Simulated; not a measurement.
# Fe4V8O16, a composed functional: a self-consistent calculation at fixed positions

Program: an electronic-structure code (development build), plane waves with its own PAW datasets. The cell is a slab in vacuum. It was generated, and needn't be a real material.

## Input

Lengths are in Å, energies in eV and positions fractional. Keys for the starting density, mixing and convergence are left out.

```yaml
crystal:
  lattice:
    - [5.961914, 0.0, 0.0]
    - [0.02028, 5.988016, 0.0]
    - [0.0, 0.0, 19.878467]
  atoms:
    - { symbol: Fe, position: [0.454675, 0.595187, 0.189167] }
    - { symbol: Fe, position: [0.969966, 0.065132, 0.396046] }
    - { symbol: Fe, position: [0.448564, 0.045228, 0.077586] }
    - { symbol: Fe, position: [0.949882, 0.574914, 0.296176] }
    - { symbol: V, position: [0.69527, 0.550681, 0.031738] }
    - { symbol: V, position: [0.194721, 0.070431, 0.236972] }
    - { symbol: V, position: [0.940588, 0.3099, 0.13373] }
    - { symbol: V, position: [0.451336, 0.833623, 0.344181] }
    - { symbol: V, position: [0.961918, 0.800381, 0.134018] }
    - { symbol: V, position: [0.464874, 0.338783, 0.341093] }
    - { symbol: V, position: [0.181582, 0.545411, 0.033524] }
    - { symbol: V, position: [0.709259, 0.074144, 0.235474] }
    - { symbol: O, position: [0.726198, 0.048187, 0.137123] }
    - { symbol: O, position: [0.235005, 0.594615, 0.348388] }
    - { symbol: O, position: [0.927391, 0.774522, 0.027579] }
    - { symbol: O, position: [0.452856, 0.336236, 0.238978] }
    - { symbol: O, position: [0.426185, 0.785769, 0.020817] }
    - { symbol: O, position: [0.947416, 0.30436, 0.237179] }
    - { symbol: O, position: [0.703738, 0.597498, 0.131397] }
    - { symbol: O, position: [0.215645, 0.082926, 0.34013] }
    - { symbol: O, position: [0.446122, 0.318514, 0.025916] }
    - { symbol: O, position: [0.948873, 0.815267, 0.232752] }
    - { symbol: O, position: [0.17489, 0.544392, 0.127059] }
    - { symbol: O, position: [0.640972, 0.057613, 0.330548] }
    - { symbol: O, position: [0.186694, 0.090892, 0.142866] }
    - { symbol: O, position: [0.665909, 0.555412, 0.355788] }
    - { symbol: O, position: [0.948854, 0.338881, 0.028632] }
    - { symbol: O, position: [0.46123, 0.847262, 0.241866] }
kpoints:
  mp_grid: { grid: [3, 3, 1], shift: [0.5, 0.0, 0.0] }
magnetization:
  spin_polarized: false
scf:
  occupations: { method: gaussian, width: 0.0362 }
  lower_state_search: "off"
hamiltonian:
  pseudopotentials: { kind: paw }
  xc: { exchange: rpbe, correlation: pbe }
basis:
  ecutwfc: 420
```

## Result

- Free energy: -50381.1144 eV per cell, -1799.3255 eV per atom (its zero depends on the PAW datasets)
- Energy extrapolated to zero smearing: -50381.0965 eV per cell
- Valence electrons: 264
- k-points at the start of the run: 5
- Spin: not polarised

Electrons near each atom are the smooth valence density's integral over a sphere (radii in Å: Fe 1.40, V 1.40, O 0.95). The spheres may overlap, only waves up to 11 Å⁻¹ are summed, and the values aren't ionic charges.

| Atom | Electrons |
|---|---|
| Fe 1 | 16.37 |
| Fe 2 | 15.37 |
| Fe 3 | 15.78 |
| Fe 4 | 15.77 |
| V 5 | 12.61 |
| V 6 | 12.74 |
| V 7 | 12.73 |
| V 8 | 12.99 |
| V 9 | 12.76 |
| V 10 | 12.84 |
| V 11 | 12.91 |
| V 12 | 12.88 |
| O 13 | 5.73 |
| O 14 | 5.65 |
| O 15 | 5.63 |
| O 16 | 5.69 |
| O 17 | 5.60 |
| O 18 | 5.72 |
| O 19 | 5.73 |
| O 20 | 5.73 |
| O 21 | 5.62 |
| O 22 | 5.72 |
| O 23 | 5.77 |
| O 24 | 5.82 |
| O 25 | 5.74 |
| O 26 | 5.68 |
| O 27 | 5.69 |
| O 28 | 5.76 |

Long-wave Fourier components of the smooth valence density, as the integral over the cell of the density times exp(-iG·r), in electrons:

| h k l | d, Å | Re | Im |
|---|---|---|---|
| 0 0 1 | 19.878 | 61.1 | -184 |
| 0 0 2 | 9.939 | -38.1 | -28.7 |
| 0 0 3 | 6.626 | 40.3 | -26.8 |
| 0 1 0 | 5.988 | -1.98 | 3.23 |
| 1 0 0 | 5.962 | -0.30 | -0.55 |
| 0 1 1 | 5.734 | -21.2 | 1.21 |
| 0 1 -1 | 5.734 | -20.5 | 15.8 |
| 1 0 1 | 5.711 | -0.98 | 1.29 |
| 1 0 -1 | 5.711 | -1.24 | 0.56 |
| 0 1 2 | 5.129 | -10.2 | 12.0 |
| 0 1 -2 | 5.129 | -19.2 | -4.59 |
| 1 0 2 | 5.113 | 5.90 | -7.67 |
| 1 0 -2 | 5.113 | -1.42 | 5.57 |
| 0 0 4 | 4.970 | -9.65 | -40.3 |

This state isn't known to be the ground state. Spin polarisation was switched off, and a magnetic state may lie much lower.
